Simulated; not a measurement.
# Pd2H8Rb4, a composed functional: a self-consistent calculation at fixed positions

Program: an electronic-structure code (development build), plane waves with its own PAW datasets. The cell is disordered. It was generated, and needn't be a real material.

## Input

Lengths are in Å, energies in eV and positions fractional. Keys for the starting density, mixing and convergence are left out.

```yaml
crystal:
  lattice:
    - [6.665024, -1.370924, -1.020081]
    - [-0.49131, 7.092368, -0.544067]
    - [-0.983319, -0.699318, 6.736843]
  atoms:
    - { symbol: Pd, position: [0.71295, 0.497272, 0.586486] }
    - { symbol: Pd, position: [0.445694, 0.774216, 0.476472] }
    - { symbol: H, position: [0.657815, 0.776293, 0.23467] }
    - { symbol: H, position: [0.446094, 0.540727, 0.676566] }
    - { symbol: H, position: [0.298427, 0.103496, 0.896007] }
    - { symbol: H, position: [0.28033, 0.635775, 0.665949] }
    - { symbol: H, position: [0.046667, 0.684741, 0.338756] }
    - { symbol: H, position: [0.50898, 0.669452, 0.889063] }
    - { symbol: H, position: [0.292763, 0.125692, 0.666494] }
    - { symbol: H, position: [0.549027, 0.169739, 0.339701] }
    - { symbol: Rb, position: [0.913539, 0.128123, 0.709928] }
    - { symbol: Rb, position: [0.661774, 0.405239, 0.07147] }
    - { symbol: Rb, position: [0.156905, 0.754825, 0.99012] }
    - { symbol: Rb, position: [0.192657, 0.277457, 0.310359] }
kpoints:
  mp_grid: { grid: [3, 3, 3], shift: [0.5, 0.0, 0.5] }
magnetization:
  spin_polarized: false
scf:
  occupations: { method: gaussian, width: 0.0286 }
  lower_state_search: "off"
hamiltonian:
  pseudopotentials: { kind: paw }
  xc: { exchange: pbe, correlation: none }
basis:
  ecutwfc: 420
```

## Result

- Free energy: -26797.5631 eV per cell, -1914.1117 eV per atom (its zero depends on the PAW datasets)
- Energy extrapolated to zero smearing: -26797.5619 eV per cell
- Valence electrons: 80
- k-points at the start of the run: 14
- Spin: not polarised

Electrons near each atom are the smooth valence density's integral over a sphere (radii in Å: Pd 1.40, H 0.66, Rb 1.40). The spheres may overlap, only waves up to 11 Å⁻¹ are summed, and the values aren't ionic charges.

| Atom | Electrons |
|---|---|
| Pd 1 | 17.00 |
| Pd 2 | 16.90 |
| H 3 | 0.53 |
| H 4 | 0.52 |
| H 5 | 0.57 |
| H 6 | 0.54 |
| H 7 | 0.55 |
| H 8 | 0.53 |
| H 9 | 0.54 |
| H 10 | 0.56 |
| Rb 11 | 7.45 |
| Rb 12 | 7.47 |
| Rb 13 | 7.46 |
| Rb 14 | 7.46 |

Long-wave Fourier components of the smooth valence density, as its integral over the cell times exp(-iG·r), in electrons:

| h k l | d, Å | Re | Im |
|---|---|---|---|
| 0 1 0 | 6.676 | -16.2 | 8.24 |
| 0 0 1 | 6.389 | -21.7 | 4.51 |
| 1 0 0 | 6.301 | -13.4 | 5.29 |
| 1 -1 0 | 5.527 | -1.76 | -3.01 |
| 1 0 -1 | 5.448 | 27.2 | -10.6 |
| 0 1 -1 | 5.332 | 6.46 | -6.69 |
| 1 -1 -1 | 4.344 | -5.37 | -11.7 |
| 0 1 1 | 4.128 | 5.80 | -9.07 |
| 1 1 -1 | 4.108 | -2.39 | 13.5 |
| 1 -1 1 | 4.034 | 1.59 | -10.2 |
| 1 1 0 | 4.000 | 14.9 | -28.8 |
| 1 0 1 | 3.902 | 3.66 | -2.47 |
| 1 -2 0 | 3.427 | 4.62 | 33.4 |
| 0 2 0 | 3.338 | -8.48 | 1.37 |

This state isn't known to be the ground state.
